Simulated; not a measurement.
# EuI4In8, PBE: a self-consistent calculation at fixed positions

Program: an electronic-structure code (development build), plane waves with its own PAW datasets. The cell is disordered. It was generated, and needn't be a real material.

## Input

Lengths are in Å, energies in eV and positions fractional. Keys for the starting density, mixing and convergence are left out.

```yaml
crystal:
  lattice:
    - [7.462122, -0.371534, -0.106328]
    - [-0.464955, 7.490794, 1.411761]
    - [0.236325, -0.202474, 6.757999]
  atoms:
    - { symbol: Eu, position: [0.178308, 0.890976, 0.971452] }
    - { symbol: I, position: [0.261571, 0.787412, 0.467023] }
    - { symbol: I, position: [0.635625, 0.707265, 0.535028] }
    - { symbol: I, position: [0.422472, 0.529597, 0.237206] }
    - { symbol: I, position: [0.824984, 0.095268, 0.779091] }
    - { symbol: In, position: [0.830933, 0.585775, 0.190314] }
    - { symbol: In, position: [0.039125, 0.293062, 0.071803] }
    - { symbol: In, position: [0.128355, 0.313627, 0.512668] }
    - { symbol: In, position: [0.593248, 0.971092, 0.159197] }
    - { symbol: In, position: [0.463172, 0.120741, 0.589755] }
    - { symbol: In, position: [0.93887, 0.979323, 0.389431] }
    - { symbol: In, position: [0.344422, 0.503554, 0.80911] }
    - { symbol: In, position: [0.955612, 0.574222, 0.732937] }
kpoints:
  mp_grid: { grid: [3, 3, 3], shift: [0.5, 0.5, 0.0] }
magnetization:
  spin_polarized: false
scf:
  occupations: { method: fermi_dirac }
  lower_state_search: "off"
hamiltonian:
  pseudopotentials: { kind: paw }
  xc: pbe
basis:
  ecutwfc: 420
```

## Result

- Free energy: -83590.8915 eV per cell, -6430.0686 eV per atom (its zero depends on the PAW datasets)
- Energy extrapolated to zero smearing: -83590.3507 eV per cell
- Valence electrons: 189
- k-points at the start of the run: 14
- Spin: not polarised

Electrons near each atom are the smooth valence density's integral over a sphere (radii in Å: Eu 1.40, I 1.40, In 1.40). The spheres may overlap, only waves up to 11 Å⁻¹ are summed, and the values aren't ionic charges.

| Atom | Electrons |
|---|---|
| Eu 1 | 14.72 |
| I 2 | 15.21 |
| I 3 | 15.23 |
| I 4 | 15.18 |
| I 5 | 15.15 |
| In 6 | 11.40 |
| In 7 | 11.48 |
| In 8 | 11.49 |
| In 9 | 11.41 |
| In 10 | 11.39 |
| In 11 | 11.50 |
| In 12 | 11.48 |
| In 13 | 11.48 |

Long-wave Fourier components of the smooth valence density, as its integral over the cell times exp(-iG·r), in electrons:

| h k l | d, Å | Re | Im |
|---|---|---|---|
| 0 1 0 | 7.495 | 0.52 | 18.6 |
| 1 0 0 | 7.419 | 8.28 | -10.2 |
| 0 0 1 | 6.680 | -17.1 | -0.93 |
| 1 -1 0 | 5.611 | 3.91 | 26.4 |
| 0 1 1 | 5.427 | 9.79 | -6.85 |
| 1 0 1 | 5.066 | 13.1 | 9.70 |
| 1 1 0 | 4.989 | 5.13 | -3.59 |
| 1 0 -1 | 4.868 | 12.3 | -8.67 |
| 0 1 -1 | 4.639 | -12.5 | -14.5 |
| 1 -1 -1 | 4.493 | -9.99 | 8.46 |
| 1 1 1 | 4.275 | -3.74 | 0.91 |
| 1 -1 1 | 4.123 | -7.84 | -15.5 |
| 1 1 -1 | 3.767 | 21.0 | 2.39 |
| 0 2 0 | 3.747 | 18.8 | -12.8 |

This state isn't known to be the ground state.
